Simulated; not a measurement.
# SnH6Cs2O6, LDA: a self-consistent calculation at fixed positions

Program: an electronic-structure code (development build), plane waves with its own PAW datasets. The cell is a known structure type with other elements put in, at an estimated volume. It was generated, and needn't be a real material.

## Input

Lengths are in Å, energies in eV and positions fractional. Keys for the starting density, mixing and convergence are left out.

```yaml
crystal:
  lattice:
    - [3.38954, 1.956948, 4.426457]
    - [-3.38954, 1.956948, 4.426457]
    - [0.0, -3.913906, 4.426457]
  atoms:
    - { symbol: Sn, position: [0.0, 0.0, 0.0] }
    - { symbol: H, position: [0.23731, 0.359005, 0.797866] }
    - { symbol: H, position: [0.797866, 0.23731, 0.359005] }
    - { symbol: H, position: [0.359005, 0.797866, 0.23731] }
    - { symbol: H, position: [0.76269, 0.640995, 0.202134] }
    - { symbol: H, position: [0.202134, 0.76269, 0.640995] }
    - { symbol: H, position: [0.640995, 0.202134, 0.76269] }
    - { symbol: Cs, position: [0.28715, 0.28715, 0.28715] }
    - { symbol: Cs, position: [0.71285, 0.71285, 0.71285] }
    - { symbol: O, position: [0.296, 0.1778, 0.7986] }
    - { symbol: O, position: [0.7986, 0.296, 0.1778] }
    - { symbol: O, position: [0.1778, 0.7986, 0.296] }
    - { symbol: O, position: [0.704, 0.8222, 0.2014] }
    - { symbol: O, position: [0.2014, 0.704, 0.8222] }
    - { symbol: O, position: [0.8222, 0.2014, 0.704] }
kpoints:
  mp_grid: { grid: [4, 4, 4], shift: [0.0, 0.0, 0.0] }
magnetization:
  spin_polarized: false
scf:
  occupations: { method: fermi_dirac, width: 0.0112 }
  lower_state_search: "off"
hamiltonian:
  pseudopotentials: { kind: paw }
  xc: lda
basis:
  ecutwfc: 420
```

## Result

- Free energy: -20319.7022 eV per cell, -1354.6468 eV per atom (its zero depends on the PAW datasets)
- Energy extrapolated to zero smearing: -20319.7022 eV per cell
- Valence electrons: 74
- k-points at the start of the run: 14
- Spin: not polarised

Electrons near each atom are the smooth valence density's integral over a sphere (radii in Å: Sn 1.40, H 0.66, Cs 1.40, O 0.95). The spheres may overlap, only waves up to 11 Å⁻¹ are summed, and the values aren't ionic charges.

| Atom | Electrons |
|---|---|
| Sn 1 | 12.45 |
| H 2 | 0.95 |
| H 3 | 0.95 |
| H 4 | 0.95 |
| H 5 | 0.95 |
| H 6 | 0.95 |
| H 7 | 0.95 |
| Cs 8 | 6.73 |
| Cs 9 | 6.73 |
| O 10 | 5.77 |
| O 11 | 5.77 |
| O 12 | 5.77 |
| O 13 | 5.77 |
| O 14 | 5.77 |
| O 15 | 5.77 |

Long-wave Fourier components of the smooth valence density, as its integral over the cell times exp(-iG·r), in electrons:

| h k l | d, Å | Re | Im |
|---|---|---|---|
| 0 0 1 | 5.370 | 13.1 | 0.00 |
| 0 1 0 | 5.370 | 13.1 | 0.00 |
| 1 0 0 | 5.370 | 13.1 | 0.00 |
| 1 1 1 | 4.426 | 9.37 | 0.00 |
| 1 0 1 | 4.398 | 10.7 | 0.00 |
| 1 1 0 | 4.398 | 10.7 | 0.00 |
| 0 1 1 | 4.398 | 10.7 | 0.00 |
| 0 1 -1 | 3.389 | 5.50 | 0.00 |
| 1 0 -1 | 3.389 | 5.50 | 0.00 |
| 1 -1 0 | 3.389 | 5.50 | 0.00 |
| 1 1 2 | 2.890 | 2.18 | 0.00 |
| 2 1 1 | 2.890 | 2.18 | 0.00 |
| 1 2 1 | 2.890 | 2.18 | 0.00 |
| 1 1 -1 | 2.866 | 7.09 | 0.00 |

This state isn't known to be the ground state.
